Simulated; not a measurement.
# Cl3CsPb, r2SCAN: a self-consistent calculation at fixed positions

Program: an electronic-structure code (development build), plane waves with its own PAW datasets. The cell is a slab in vacuum. It was generated, and needn't be a real material.

## Input

Lengths are in Å, energies in eV and positions fractional. Keys for the starting density, mixing and convergence are left out.

```yaml
crystal:
  lattice:
    - [5.432962, 0.0, 0.0]
    - [0.039252, 5.460454, 0.0]
    - [0.0, 0.0, 12.513291]
  atoms:
    - { symbol: Cl, position: [0.505624, 0.482777, 0.094829] }
    - { symbol: Cl, position: [0.990422, 0.480643, 0.318277] }
    - { symbol: Cl, position: [0.50156, 0.008487, 0.333454] }
    - { symbol: Cs, position: [0.002277, 0.982215, 0.119587] }
    - { symbol: Pb, position: [0.495882, 0.509622, 0.334738] }
kpoints:
  mp_grid: { grid: [4, 4, 1], shift: [0.0, 0.0, 0.0] }
magnetization:
  spin_polarized: false
scf:
  occupations: { method: fermi_dirac, width: 0.1476 }
  lower_state_search: "off"
hamiltonian:
  pseudopotentials: { kind: paw }
  xc: r2scan
basis:
  ecutwfc: 500
```

## Result

- Free energy: -20865.4151 eV per cell, -4173.0830 eV per atom (its zero depends on the PAW datasets)
- Energy extrapolated to zero smearing: -20865.4151 eV per cell
- Valence electrons: 44
- k-points at the start of the run: 10
- Spin: not polarised

Electrons near each atom are the smooth valence density's integral over a sphere (radii in Å: Cl 1.28, Cs 1.40, Pb 1.40). The spheres may overlap, only waves up to 11 Å⁻¹ are summed, and the values aren't ionic charges.

| Atom | Electrons |
|---|---|
| Cl 1 | 6.16 |
| Cl 2 | 6.25 |
| Cl 3 | 6.24 |
| Cs 4 | 6.67 |
| Pb 5 | 11.82 |

Long-wave Fourier components of the smooth valence density, as its integral over the cell times exp(-iG·r), in electrons:

| h k l | d, Å | Re | Im |
|---|---|---|---|
| 0 0 1 | 12.513 | -1.30 | -33.0 |
| 0 0 2 | 6.257 | -9.93 | 7.68 |
| 0 1 0 | 5.460 | -10.7 | -0.31 |
| 1 0 0 | 5.433 | -10.7 | 0.24 |
| 0 1 1 | 5.005 | 4.07 | 8.61 |
| 0 1 -1 | 5.005 | 4.52 | -8.47 |
| 1 0 1 | 4.983 | 5.45 | 8.16 |
| 1 0 -1 | 4.983 | 5.10 | -8.00 |
| 0 0 3 | 4.171 | 15.3 | -7.71 |
| 0 1 2 | 4.114 | 4.05 | -7.84 |
| 0 1 -2 | 4.114 | 3.64 | 8.00 |
| 1 0 2 | 4.102 | 2.37 | -9.08 |
| 1 0 -2 | 4.102 | 2.27 | 9.01 |
| 1 1 0 | 3.865 | 8.96 | -0.09 |

This state isn't known to be the ground state.
